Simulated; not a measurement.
# S2Li4, PBE: a self-consistent calculation at fixed positions

Program: an electronic-structure code (development build), plane waves with its own PAW datasets. The cell is a crystal's, with a point defect. It was generated, and needn't be a real material.

## Input

Lengths are in Å, energies in eV and positions fractional. Keys for the starting density, mixing and convergence are left out.

```yaml
crystal:
  lattice:
    - [-2.897948, 0.001071, 2.891495]
    - [2.905777, 0.00435, 2.899325]
    - [0.003278, 5.825958, 0.005421]
  atoms:
    - { symbol: S, position: [0.93532, 0.938897, 0.999835] }
    - { symbol: Li, position: [0.556902, 0.481531, 0.4946] }
    - { symbol: S, position: [0.937064, 0.413566, 0.264659] }
    - { symbol: Li, position: [0.54412, 0.960689, 0.767963] }
    - { symbol: Li, position: [0.965551, 0.393724, 0.728809] }
    - { symbol: Li, position: [0.503724, 0.028005, 0.261655] }
kpoints:
  mp_grid: { grid: [5, 5, 3], shift: [0.5, 0.5, 0.5] }
magnetization:
  spin_polarized: false
scf:
  occupations: { method: fermi_dirac, width: 0.0489 }
  lower_state_search: "off"
hamiltonian:
  pseudopotentials: { kind: paw }
  xc: pbe
total_charge: 1
basis:
  ecutwfc: 420
```

## Result

- Free energy: -2628.0253 eV per cell, -438.0042 eV per atom (its zero depends on the PAW datasets)
- Energy extrapolated to zero smearing: -2628.0118 eV per cell
- Valence electrons: 23
- k-points at the start of the run: 38
- Spin: not polarised

Electrons near each atom are the smooth valence density's integral over a sphere (radii in Å: S 1.32, Li 1.40). The spheres may overlap, only waves up to 11 Å⁻¹ are summed, and the values aren't ionic charges.

| Atom | Electrons |
|---|---|
| S 1 | 5.20 |
| Li 2 | 2.98 |
| S 3 | 5.15 |
| Li 4 | 2.87 |
| Li 5 | 2.63 |
| Li 6 | 2.72 |

Long-wave Fourier components of the smooth valence density, as its integral over the cell times exp(-iG·r), in electrons:

| h k l | d, Å | Re | Im |
|---|---|---|---|
| 0 0 1 | 5.826 | 1.77 | -2.54 |
| 0 1 0 | 4.105 | 0.72 | -2.02 |
| 1 0 0 | 4.094 | 3.14 | 5.03 |
| 0 1 1 | 3.359 | 4.14 | 3.19 |
| 0 1 -1 | 3.352 | 6.69 | 0.54 |
| 1 0 1 | 3.350 | 4.12 | -0.27 |
| 1 0 -1 | 3.349 | 3.59 | 1.00 |
| 0 0 2 | 2.913 | -3.32 | 1.03 |
| 1 -1 0 | 2.902 | -3.31 | 1.02 |
| 1 1 0 | 2.895 | -2.59 | -1.58 |
| 1 -1 -1 | 2.599 | 2.42 | 0.39 |
| 1 -1 1 | 2.596 | -0.94 | 1.43 |
| 1 1 1 | 2.595 | -0.10 | 2.03 |
| 1 1 -1 | 2.591 | -0.28 | 2.12 |

This state isn't known to be the ground state.
